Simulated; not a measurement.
# ZnCo, a composed functional: a self-consistent calculation at fixed positions

Program: an electronic-structure code (development build), plane waves with its own PAW datasets. The cell is a slab in vacuum. It was generated, and needn't be a real material.

## Input

Lengths are in Å, energies in eV and positions fractional. Keys for the starting density, mixing and convergence are left out.

```yaml
crystal:
  lattice:
    - [3.040485, 0.0, 0.0]
    - [0.131653, -4.560188, 0.0]
    - [0.0, 0.0, 17.172598]
  atoms:
    - { symbol: Zn, position: [0.262327, 0.218611, 0.040966] }
    - { symbol: Co, position: [0.160689, 0.715527, 0.036437] }
kpoints:
  mp_grid: { grid: [6, 4, 1], shift: [0.0, 0.0, 0.0] }
magnetization:
  spin_polarized: false
scf:
  occupations: { method: fermi_dirac, width: 0.1474 }
  lower_state_search: "off"
hamiltonian:
  pseudopotentials: { kind: paw }
  xc: { exchange: r2scan, correlation: pbe }
basis:
  ecutwfc: 500
```

## Result

- Free energy: -8451.0271 eV per cell, -4225.5135 eV per atom (its zero depends on the PAW datasets)
- Energy extrapolated to zero smearing: -8450.8384 eV per cell
- Valence electrons: 29
- k-points at the start of the run: 14
- Spin: not polarised

Electrons near each atom are the smooth valence density's integral over a sphere (radii in Å: Zn 1.40, Co 1.39). The spheres may overlap, only waves up to 11 Å⁻¹ are summed, and the values aren't ionic charges.

| Atom | Electrons |
|---|---|
| Zn 1 | 11.15 |
| Co 2 | 16.16 |

Long-wave Fourier components of the smooth valence density, as its integral over the cell times exp(-iG·r), in electrons:

| h k l | d, Å | Re | Im |
|---|---|---|---|
| 0 0 1 | 17.173 | 27.8 | -6.83 |
| 0 0 2 | 8.586 | 24.5 | -12.8 |
| 0 0 3 | 5.724 | 19.7 | -17.3 |
| 0 1 0 | 4.560 | -1.20 | 4.51 |
| 0 1 1 | 4.407 | -0.41 | 4.65 |
| 0 1 -1 | 4.407 | -1.93 | 4.22 |
| 0 0 4 | 4.293 | 14.0 | -20.1 |
| 0 1 2 | 4.027 | 0.39 | 4.62 |
| 0 1 -2 | 4.027 | -2.59 | 3.77 |
| 0 1 3 | 3.567 | 1.18 | 4.42 |
| 0 1 -3 | 3.567 | -3.13 | 3.20 |
| 0 0 5 | 3.434 | 8.13 | -21.0 |
| 0 1 4 | 3.126 | 1.91 | 4.04 |
| 0 1 -4 | 3.126 | -3.54 | 2.53 |

This state isn't known to be the ground state.
